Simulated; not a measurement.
# O4Mg2, PBE: a self-consistent calculation at fixed positions

Program: an electronic-structure code (development build), plane waves with its own PAW datasets. The cell is a known structure type with other elements put in, then strained and with its atoms displaced. It was generated, and needn't be a real material.

## Input

Lengths are in Å, energies in eV and positions fractional. Keys for the starting density, mixing and convergence are left out.

```yaml
crystal:
  lattice:
    - [4.655642, -0.039286, -0.055299]
    - [-0.039286, 4.709941, 0.015003]
    - [-0.03698, 0.010033, 3.138859]
  atoms:
    - { symbol: O, position: [0.310456, 0.296815, 0.008361] }
    - { symbol: O, position: [0.199209, 0.812558, 0.487896] }
    - { symbol: O, position: [0.682187, 0.681563, 0.988899] }
    - { symbol: O, position: [0.817242, 0.185244, 0.472237] }
    - { symbol: Mg, position: [0.994579, 0.989433, 0.980007] }
    - { symbol: Mg, position: [0.499754, 0.492176, 0.488007] }
kpoints:
  mp_grid: { grid: [4, 4, 6], shift: [0.5, 0.0, 0.5] }
magnetization:
  spin_polarized: false
scf:
  occupations: { method: fermi_dirac }
  lower_state_search: "off"
hamiltonian:
  pseudopotentials: { kind: paw }
  xc: pbe
basis:
  ecutwfc: 420
```

## Result

- Free energy: -6112.4434 eV per cell, -1018.7406 eV per atom (its zero depends on the PAW datasets)
- Energy extrapolated to zero smearing: -6112.2792 eV per cell
- Valence electrons: 44
- k-points at the start of the run: 48
- Spin: not polarised

Electrons near each atom are the smooth valence density's integral over a sphere (radii in Å: O 0.95, Mg 1.40). The spheres may overlap, only waves up to 11 Å⁻¹ are summed, and the values aren't ionic charges.

| Atom | Electrons |
|---|---|
| O 1 | 5.45 |
| O 2 | 5.44 |
| O 3 | 5.47 |
| O 4 | 5.45 |
| Mg 5 | 9.95 |
| Mg 6 | 9.95 |

Long-wave Fourier components of the smooth valence density, as its integral over the cell times exp(-iG·r), in electrons:

| h k l | d, Å | Re | Im |
|---|---|---|---|
| 0 1 0 | 4.709 | 0.38 | -0.08 |
| 1 0 0 | 4.654 | -0.33 | -0.02 |
| 1 -1 0 | 3.338 | 17.5 | -0.61 |
| 1 1 0 | 3.283 | 17.3 | 0.06 |
| 0 0 1 | 3.138 | 0.04 | -0.71 |
| 1 0 -1 | 2.631 | 7.48 | -0.58 |
| 0 1 1 | 2.619 | 6.52 | 1.42 |
| 0 1 -1 | 2.604 | 8.28 | -0.39 |
| 1 0 1 | 2.574 | 7.17 | 1.28 |
| 0 2 0 | 2.355 | 2.25 | 0.65 |
| 2 0 0 | 2.327 | 2.46 | 0.76 |
| 1 -1 -1 | 2.311 | 11.7 | -1.46 |
| 1 1 -1 | 2.283 | -12.1 | 0.74 |
| 1 -1 1 | 2.263 | 12.0 | 0.49 |

This state isn't known to be the ground state.
